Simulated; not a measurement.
# N4Zn7F, a composed functional: a self-consistent calculation at fixed positions

Program: an electronic-structure code (development build), plane waves with its own PAW datasets. The cell is a crystal's, with a point defect. It was generated, and needn't be a real material.

## Input

Lengths are in Å, energies in eV and positions fractional. Keys for the starting density, mixing and convergence are left out.

```yaml
crystal:
  lattice:
    - [2.44172, 4.169541, -0.00661]
    - [-2.446246, 4.172154, -0.078073]
    - [0.117671, -0.080506, 7.979078]
  atoms:
    - { symbol: "N", position: [0.32923, 0.337653, 0.068282] }
    - { symbol: "N", position: [0.661218, 0.672088, 0.575121] }
    - { symbol: "N", position: [0.330664, 0.335877, 0.424424] }
    - { symbol: "N", position: [0.671174, 0.660999, 0.929409] }
    - { symbol: Zn, position: [0.994821, 0.003234, 0.013367] }
    - { symbol: Zn, position: [0.003008, 0.991143, 0.498419] }
    - { symbol: Zn, position: [0.342804, 0.840962, 0.257216] }
    - { symbol: Zn, position: [0.164173, 0.176459, 0.751565] }
    - { symbol: Zn, position: [0.821161, 0.339439, 0.240504] }
    - { symbol: Zn, position: [0.650631, 0.184312, 0.743111] }
    - { symbol: Zn, position: [0.83466, 0.827527, 0.258268] }
    - { symbol: F, position: [0.14092, 0.677435, 0.747489] }
kpoints:
  mp_grid: { grid: [4, 4, 3], shift: [0.0, 0.0, 0.5] }
magnetization:
  spin_polarized: false
scf:
  occupations: { method: fermi_dirac, width: 0.0155 }
  lower_state_search: "off"
hamiltonian:
  pseudopotentials: { kind: paw }
  xc: { exchange: r2scan, correlation: pbe }
total_charge: -1
basis:
  ecutwfc: 500
```

## Result

- Free energy: -25596.1602 eV per cell, -2133.0134 eV per atom (its zero depends on the PAW datasets)
- Energy extrapolated to zero smearing: -25596.1538 eV per cell
- Valence electrons: 112
- k-points at the start of the run: 26
- Spin: not polarised

Electrons near each atom are the smooth valence density's integral over a sphere (radii in Å: N 1.02, Zn 1.40, F 0.96). The spheres may overlap, only waves up to 11 Å⁻¹ are summed, and the values aren't ionic charges.

| Atom | Electrons |
|---|---|
| N 1 | 4.34 |
| N 2 | 4.31 |
| N 3 | 4.35 |
| N 4 | 4.29 |
| Zn 5 | 11.31 |
| Zn 6 | 11.35 |
| Zn 7 | 11.51 |
| Zn 8 | 11.20 |
| Zn 9 | 11.53 |
| Zn 10 | 11.18 |
| Zn 11 | 11.56 |
| F 12 | 6.71 |

Long-wave Fourier components of the smooth valence density, as its integral over the cell times exp(-iG·r), in electrons:

| h k l | d, Å | Re | Im |
|---|---|---|---|
| 0 0 1 | 7.975 | -0.80 | -5.46 |
| 0 1 0 | 4.217 | 21.2 | -3.07 |
| 1 0 0 | 4.215 | 18.4 | 3.81 |
| 1 1 0 | 4.170 | 17.5 | -2.55 |
| 0 0 2 | 3.988 | -24.8 | -1.46 |
| 0 1 -1 | 3.784 | -15.0 | -1.81 |
| 1 0 1 | 3.750 | 8.37 | -0.80 |
| 1 1 -1 | 3.727 | 8.14 | 1.29 |
| 1 0 -1 | 3.704 | -7.24 | 2.09 |
| 0 1 1 | 3.675 | 12.4 | -1.99 |
| 1 1 1 | 3.665 | -8.08 | -3.71 |
| 0 1 -2 | 2.950 | 5.97 | 3.27 |
| 1 0 2 | 2.919 | 7.95 | -4.24 |
| 1 1 -2 | 2.912 | 7.16 | 5.40 |

This state isn't known to be the ground state.
